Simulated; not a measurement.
# Tm2Pd2, PBE: a self-consistent calculation at fixed positions

Program: an electronic-structure code (development build), plane waves with its own PAW datasets. The cell is a known structure type with other elements put in, at an estimated volume. It was generated, and needn't be a real material.

## Input

Lengths are in Å, energies in eV and positions fractional. Keys for the starting density, mixing and convergence are left out.

```yaml
crystal:
  lattice:
    - [3.37425465, 3.37425465, 0.0]
    - [0.0, 3.37425465, 3.37425465]
    - [3.37425465, 0.0, 3.37425465]
  atoms:
    - { symbol: Tm, position: [0.25, 0.25, 0.25], spin: 2.0 }
    - { symbol: Tm, position: [0.75, 0.75, 0.75], spin: -2.0 }
    - { symbol: Pd, position: [0.0, 0.0, 0.0], spin: 1.0 }
    - { symbol: Pd, position: [0.5, 0.5, 0.5], spin: -1.0 }
kpoints:
  mp_grid: { grid: [5, 5, 5], shift: [0.0, 0.0, 0.0] }
magnetization:
  spin_polarized: true
scf:
  occupations: { method: fermi_dirac }
hamiltonian:
  pseudopotentials: { kind: paw }
  xc: pbe
basis:
  ecutwfc: 420
```

## Result

- Free energy: -39771.9388 eV per cell, -9942.9847 eV per atom (its zero depends on the PAW datasets)
- Energy extrapolated to zero smearing: -39771.7146 eV per cell
- Valence electrons: 82
- k-points at the start of the run: 63 (the crystal's symmetry wasn't imposed)
- Spin: collinear
- Total spin moment of the cell: about 0.0 μB

Electrons near each atom are the smooth valence density's integral over a sphere (radii in Å: Tm 1.40, Pd 1.40). The spheres may overlap, only waves up to 11 Å⁻¹ are summed, and the values aren't ionic charges. The spin moments are the program's own, from other spheres that don't overlap.

| Atom | Electrons | Spin moment, μB |
|---|---|---|
| Tm 1 | 20.97 | 1.44 |
| Tm 2 | 20.97 | -1.44 |
| Pd 3 | 17.42 | 0.00 |
| Pd 4 | 17.42 | 0.00 |

Long-wave Fourier components of the smooth valence density, as its integral over the cell times exp(-iG·r), in electrons:

| h k l | d, Å | Re | Im |
|---|---|---|---|
| 0 1 1 | 3.374 | -8.09 | 0.00 |
| 1 0 1 | 3.374 | -8.09 | 0.00 |
| 1 1 0 | 3.374 | -8.09 | 0.00 |
| 1 2 1 | 2.386 | 45.7 | 0.00 |
| 2 1 1 | 2.386 | 45.7 | 0.00 |
| 0 1 -1 | 2.386 | 45.7 | 0.00 |
| 1 0 -1 | 2.386 | 45.7 | 0.00 |
| 1 1 2 | 2.386 | 45.7 | 0.00 |
| 1 -1 0 | 2.386 | 45.7 | 0.00 |
| 0 0 2 | 1.948 | -8.60 | 0.00 |
| 0 2 0 | 1.948 | -8.60 | 0.00 |
| 2 0 0 | 1.948 | -8.60 | 0.00 |
| 2 2 2 | 1.948 | -8.60 | 0.00 |
| 0 2 2 | 1.687 | 30.1 | 0.00 |

This state isn't known to be the ground state. An open f shell has many self-consistent states, and a run often ends in a higher one.
